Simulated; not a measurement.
# K2Nb2Se8Ag4, PBE: a self-consistent calculation at fixed positions

Program: an electronic-structure code (development build), plane waves with its own PAW datasets. The cell is strained, with displaced atoms. It was generated, and needn't be a real material.

## Input

Lengths are in Å, energies in eV and positions fractional. Keys for the starting density, mixing and convergence are left out.

```yaml
crystal:
  lattice:
    - [-7.427987, -0.056666, -0.044342]
    - [0.032612, -0.016718, 5.795676]
    - [0.085934, 9.545815, 2.869907]
  atoms:
    - { symbol: K, position: [0.770827, 0.460559, 0.364924] }
    - { symbol: K, position: [0.247162, 0.809695, 0.642882] }
    - { symbol: Nb, position: [0.739306, 0.971454, 0.783709] }
    - { symbol: Nb, position: [0.243088, 0.77515, 0.228983] }
    - { symbol: Se, position: [0.749861, 0.652926, 0.98525] }
    - { symbol: Se, position: [0.24394, 0.647111, 0.014128] }
    - { symbol: Ag, position: [0.748951, 0.467174, 0.791288] }
    - { symbol: Ag, position: [0.249037, 0.229929, 0.220844] }
    - { symbol: Se, position: [0.014614, 0.249336, 0.77684] }
    - { symbol: Se, position: [0.990844, 0.022039, 0.234586] }
    - { symbol: Se, position: [0.487085, 0.227188, 0.781616] }
    - { symbol: Se, position: [0.498638, 0.051638, 0.223819] }
    - { symbol: Ag, position: [0.004736, 0.930836, 0.99634] }
    - { symbol: Ag, position: [0.496918, 0.91601, 0.999512] }
    - { symbol: Se, position: [0.733249, 0.85308, 0.583134] }
    - { symbol: Se, position: [0.235131, 0.430656, 0.424558] }
kpoints:
  mp_grid: { grid: [3, 3, 2], shift: [0.0, 0.0, 0.5] }
magnetization:
  spin_polarized: false
scf:
  occupations: { method: fermi_dirac }
  lower_state_search: "off"
hamiltonian:
  pseudopotentials: { kind: paw }
  xc: pbe
basis:
  ecutwfc: 420
```

## Result

- Free energy: -86301.1870 eV per cell, -5393.8242 eV per atom (its zero depends on the PAW datasets)
- Energy extrapolated to zero smearing: -86301.1865 eV per cell
- Valence electrons: 248
- k-points at the start of the run: 9
- Spin: not polarised

Electrons near each atom are the smooth valence density's integral over a sphere (radii in Å: K 1.40, Nb 1.40, Se 1.40, Ag 1.40). The spheres may overlap, only waves up to 11 Å⁻¹ are summed, and the values aren't ionic charges.

| Atom | Electrons |
|---|---|
| K 1 | 7.80 |
| K 2 | 7.81 |
| Nb 3 | 11.80 |
| Nb 4 | 11.70 |
| Se 5 | 15.43 |
| Se 6 | 15.31 |
| Ag 7 | 18.45 |
| Ag 8 | 18.77 |
| Se 9 | 15.21 |
| Se 10 | 15.41 |
| Se 11 | 15.33 |
| Se 12 | 15.51 |
| Ag 13 | 18.44 |
| Ag 14 | 18.47 |
| Se 15 | 15.21 |
| Se 16 | 15.15 |

Long-wave Fourier components of the smooth valence density, as its integral over the cell times exp(-iG·r), in electrons:

| h k l | d, Å | Re | Im |
|---|---|---|---|
| 0 0 1 | 9.553 | 50.9 | 0.77 |
| 1 0 0 | 7.427 | 1.23 | -2.80 |
| 1 0 -1 | 5.907 | 54.2 | 4.07 |
| 1 0 1 | 5.821 | -57.1 | -2.10 |
| 0 1 0 | 5.555 | 31.5 | 6.13 |
| 0 1 1 | 5.537 | 24.1 | 5.74 |
| 0 0 2 | 4.777 | -27.5 | 6.74 |
| 1 -1 -1 | 4.472 | -6.64 | -10.2 |
| 1 -1 0 | 4.463 | 11.1 | 2.17 |
| 1 1 0 | 4.434 | -19.4 | 1.89 |
| 1 1 1 | 4.406 | 15.3 | -11.1 |
| 0 1 -1 | 4.299 | 19.1 | 36.7 |
| 0 1 2 | 4.274 | 10.5 | 37.6 |
| 1 0 -2 | 4.045 | 13.0 | -2.19 |

This state isn't known to be the ground state.
